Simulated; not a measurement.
# S6PdTa2, PBEsol: a self-consistent calculation at fixed positions

Program: an electronic-structure code (development build), plane waves with its own PAW datasets. The cell is a slab in vacuum. It was generated, and needn't be a real material.

## Input

Lengths are in Å, energies in eV and positions fractional. Keys for the starting density, mixing and convergence are left out.

```yaml
crystal:
  lattice:
    - [3.409648, 0.0, 0.0]
    - [1.671984, -9.44443, 0.0]
    - [0.0, 0.0, 22.31007639]
  atoms:
    - { symbol: S, position: [0.741704, 0.682922, 0.55563808] }
    - { symbol: S, position: [0.973599, 0.217537, 0.40924373] }
    - { symbol: Pd, position: [0.517425, 0.898063, 0.61900624] }
    - { symbol: S, position: [0.483633, 0.032259, 0.54496088] }
    - { symbol: S, position: [0.154214, 0.866823, 0.44506023] }
    - { symbol: Ta, position: [0.962471, 0.16954, 0.61222801] }
    - { symbol: Ta, position: [0.598697, 0.712192, 0.38099377] }
    - { symbol: S, position: [0.222749, 0.517234, 0.4212814] }
    - { symbol: S, position: [0.297851, 0.349567, 0.56359999] }
kpoints:
  mp_grid: { grid: [5, 2, 1], shift: [0.0, 0.5, 0.0] }
magnetization:
  spin_polarized: false
scf:
  occupations: { method: fermi_dirac }
  lower_state_search: "off"
hamiltonian:
  pseudopotentials: { kind: paw }
  xc: pbesol
efield:
  axis: 3
  dipole_correction: true
  amplitude: 0.151
basis:
  ecutwfc: 420
```

## Result

- Free energy: -31820.6703 eV per cell, -3535.6300 eV per atom (its zero depends on the PAW datasets)
- Energy extrapolated to zero smearing: -31820.4533 eV per cell
- Valence electrons: 80
- k-points at the start of the run: 5
- Spin: not polarised

Electrons near each atom are the smooth valence density's integral over a sphere (radii in Å: S 1.32, Pd 1.40, Ta 1.40). The spheres may overlap, only waves up to 11 Å⁻¹ are summed, and the values aren't ionic charges.

| Atom | Electrons |
|---|---|
| S 1 | 4.86 |
| S 2 | 4.73 |
| Pd 3 | 17.33 |
| S 4 | 5.45 |
| S 5 | 5.08 |
| Ta 6 | 10.86 |
| Ta 7 | 10.81 |
| S 8 | 5.01 |
| S 9 | 5.07 |

Long-wave Fourier components of the smooth valence density, as its integral over the cell times exp(-iG·r), in electrons:

| h k l | d, Å | Re | Im |
|---|---|---|---|
| 0 0 1 | 22.310 | -64.7 | 9.63 |
| 0 0 2 | 11.155 | 27.2 | -14.4 |
| 0 1 0 | 9.444 | 15.9 | 10.0 |
| 0 1 1 | 8.697 | -5.52 | 7.64 |
| 0 1 -1 | 8.697 | -18.3 | -22.3 |
| 0 0 3 | 7.437 | 12.8 | 12.3 |
| 0 1 2 | 7.208 | -6.91 | -20.4 |
| 0 1 -2 | 7.208 | 11.8 | 22.5 |
| 0 1 3 | 5.843 | 14.7 | 21.1 |
| 0 1 -3 | 5.843 | -1.11 | -11.7 |
| 0 0 4 | 5.577 | -36.8 | -5.22 |
| 0 1 4 | 4.803 | -14.5 | -10.1 |
| 0 1 -4 | 4.803 | -7.06 | -2.84 |
| 0 2 0 | 4.722 | -9.42 | 2.61 |

This state isn't known to be the ground state.
